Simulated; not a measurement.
# V6Pb2, PBE: a self-consistent calculation at fixed positions

Program: an electronic-structure code (development build), plane waves with its own PAW datasets. The cell is a known structure type with other elements put in, then strained and with its atoms displaced. It was generated, and needn't be a real material.

## Input

Lengths are in Å, energies in eV and positions fractional. Keys for the starting density, mixing and convergence are left out.

```yaml
crystal:
  lattice:
    - [5.094362, 0.004717, -0.082316]
    - [0.004717, 5.137724, -0.01842]
    - [-0.082316, -0.01842, 5.12522]
  atoms:
    - { symbol: V, position: [0.23123, 0.968788, 0.515621] }
    - { symbol: V, position: [0.446099, 0.766513, 0.984339] }
    - { symbol: V, position: [0.765675, 0.992518, 0.525849] }
    - { symbol: V, position: [0.491501, 0.246946, 0.963537] }
    - { symbol: V, position: [0.952459, 0.515895, 0.737099] }
    - { symbol: V, position: [0.9933, 0.464407, 0.240957] }
    - { symbol: Pb, position: [0.973364, 0.99867, 0.007492] }
    - { symbol: Pb, position: [0.488788, 0.490877, 0.526185] }
kpoints:
  mp_grid: { grid: [4, 4, 4], shift: [0.5, 0.5, 0.5] }
magnetization:
  spin_polarized: false
scf:
  occupations: { method: fermi_dirac }
  lower_state_search: "off"
hamiltonian:
  pseudopotentials: { kind: paw }
  xc: pbe
basis:
  ecutwfc: 420
```

## Result

- Free energy: -41284.1929 eV per cell, -5160.5241 eV per atom (its zero depends on the PAW datasets)
- Energy extrapolated to zero smearing: -41284.0332 eV per cell
- Valence electrons: 106
- k-points at the start of the run: 32
- Spin: not polarised

Electrons near each atom are the smooth valence density's integral over a sphere (radii in Å: V 1.40, Pb 1.40). The spheres may overlap, only waves up to 11 Å⁻¹ are summed, and the values aren't ionic charges.

| Atom | Electrons |
|---|---|
| V 1 | 12.21 |
| V 2 | 12.18 |
| V 3 | 12.24 |
| V 4 | 12.22 |
| V 5 | 12.25 |
| V 6 | 12.11 |
| Pb 7 | 12.46 |
| Pb 8 | 12.44 |

Long-wave Fourier components of the smooth valence density, as the integral over the cell of the density times exp(-iG·r), in electrons:

| h k l | d, Å | Re | Im |
|---|---|---|---|
| 0 1 0 | 5.138 | 1.49 | 0.73 |
| 0 0 1 | 5.123 | -0.28 | 7.75 |
| 1 0 0 | 5.092 | 2.41 | 0.54 |
| 1 0 -1 | 3.671 | -0.33 | 3.44 |
| 0 1 -1 | 3.641 | 2.57 | -2.30 |
| 1 1 0 | 3.620 | 4.20 | -0.97 |
| 0 1 1 | 3.615 | -1.46 | -1.21 |
| 1 -1 0 | 3.614 | -3.41 | -1.44 |
| 1 0 1 | 3.555 | -5.20 | -6.68 |
| 1 1 -1 | 2.996 | 0.86 | -1.04 |
| 1 -1 -1 | 2.978 | -9.15 | -0.27 |
| 1 -1 1 | 2.929 | 1.68 | 2.13 |
| 1 1 1 | 2.918 | -3.68 | 1.16 |
| 0 2 0 | 2.569 | 26.0 | 7.29 |

This state isn't known to be the ground state.
